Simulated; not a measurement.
# Mn2N6C6Na2, PBE: a self-consistent calculation at fixed positions

Program: an electronic-structure code (development build), plane waves with its own PAW datasets. The cell is strained, with displaced atoms. It was generated, and needn't be a real material.

## Input

Lengths are in Å, energies in eV and positions fractional. Keys for the starting density, mixing and convergence are left out.

```yaml
crystal:
  lattice:
    - [6.382054, -0.006746, 0.012149]
    - [-3.196869, 5.52799, -0.002967]
    - [-3.181187, 1.848393, 6.186692]
  atoms:
    - { symbol: Mn, position: [0.006744, 0.001624, 0.001576] }
    - { symbol: Mn, position: [0.488984, 0.499102, 0.509405] }
    - { symbol: "N", position: [0.439719, 0.269934, 0.315071] }
    - { symbol: "N", position: [0.739575, 0.859649, 0.33006] }
    - { symbol: "N", position: [0.165398, 0.550195, 0.322912] }
    - { symbol: "N", position: [0.579032, 0.743507, 0.67895] }
    - { symbol: "N", position: [0.266565, 0.168924, 0.682591] }
    - { symbol: "N", position: [0.861509, 0.44834, 0.697822] }
    - { symbol: C, position: [0.291619, 0.183051, 0.185829] }
    - { symbol: C, position: [0.821401, 0.927259, 0.177678] }
    - { symbol: C, position: [0.07602, 0.703042, 0.172489] }
    - { symbol: C, position: [0.729007, 0.825361, 0.827846] }
    - { symbol: C, position: [0.175304, 0.077315, 0.814959] }
    - { symbol: C, position: [0.928173, 0.295078, 0.82198] }
    - { symbol: Na, position: [0.200509, 0.800821, 0.58602] }
    - { symbol: Na, position: [0.805964, 0.19424, 0.408299] }
kpoints:
  mp_grid: { grid: [4, 4, 3], shift: [0.0, 0.0, 0.5] }
magnetization:
  spin_polarized: false
scf:
  occupations: { method: gaussian, width: 0.0557 }
  lower_state_search: "off"
hamiltonian:
  pseudopotentials: { kind: paw }
  xc: pbe
basis:
  ecutwfc: 420
```

## Result

- Free energy: -14577.1369 eV per cell, -911.0711 eV per atom (its zero depends on the PAW datasets)
- Energy extrapolated to zero smearing: -14577.1223 eV per cell
- Valence electrons: 102
- k-points at the start of the run: 26
- Spin: not polarised

Electrons near each atom are the smooth valence density's integral over a sphere (radii in Å: Mn 1.40, N 1.02, C 1.06, Na 1.40). The spheres may overlap, only waves up to 11 Å⁻¹ are summed, and the values aren't ionic charges.

| Atom | Electrons |
|---|---|
| Mn 1 | 16.70 |
| Mn 2 | 14.44 |
| N 3 | 5.51 |
| N 4 | 5.22 |
| N 5 | 5.25 |
| N 6 | 5.33 |
| N 7 | 5.52 |
| N 8 | 5.49 |
| C 9 | 4.92 |
| C 10 | 4.42 |
| C 11 | 4.37 |
| C 12 | 4.62 |
| C 13 | 4.93 |
| C 14 | 4.86 |
| Na 15 | 8.30 |
| Na 16 | 8.39 |

Long-wave Fourier components of the smooth valence density, as its integral over the cell times exp(-iG·r), in electrons:

| h k l | d, Å | Re | Im |
|---|---|---|---|
| 0 0 1 | 6.192 | -15.9 | 0.71 |
| 1 0 0 | 5.298 | 9.20 | -1.46 |
| 1 -1 -1 | 5.297 | 7.38 | -3.26 |
| 0 1 0 | 5.294 | 8.08 | -0.78 |
| 1 -1 0 | 4.758 | 23.2 | 1.86 |
| 0 1 1 | 4.750 | 21.3 | -1.67 |
| 1 0 -1 | 4.738 | 23.3 | 0.61 |
| 1 0 1 | 3.561 | 25.8 | 0.95 |
| 0 1 -1 | 3.553 | 26.0 | 0.87 |
| 1 -1 -2 | 3.552 | 25.8 | 2.30 |
| 1 -2 -1 | 3.193 | 23.5 | 0.04 |
| 2 -1 -1 | 3.191 | 20.7 | 0.90 |
| 1 1 0 | 3.187 | 20.5 | 1.63 |
| 0 0 2 | 3.096 | 4.89 | -0.38 |

This state isn't known to be the ground state.
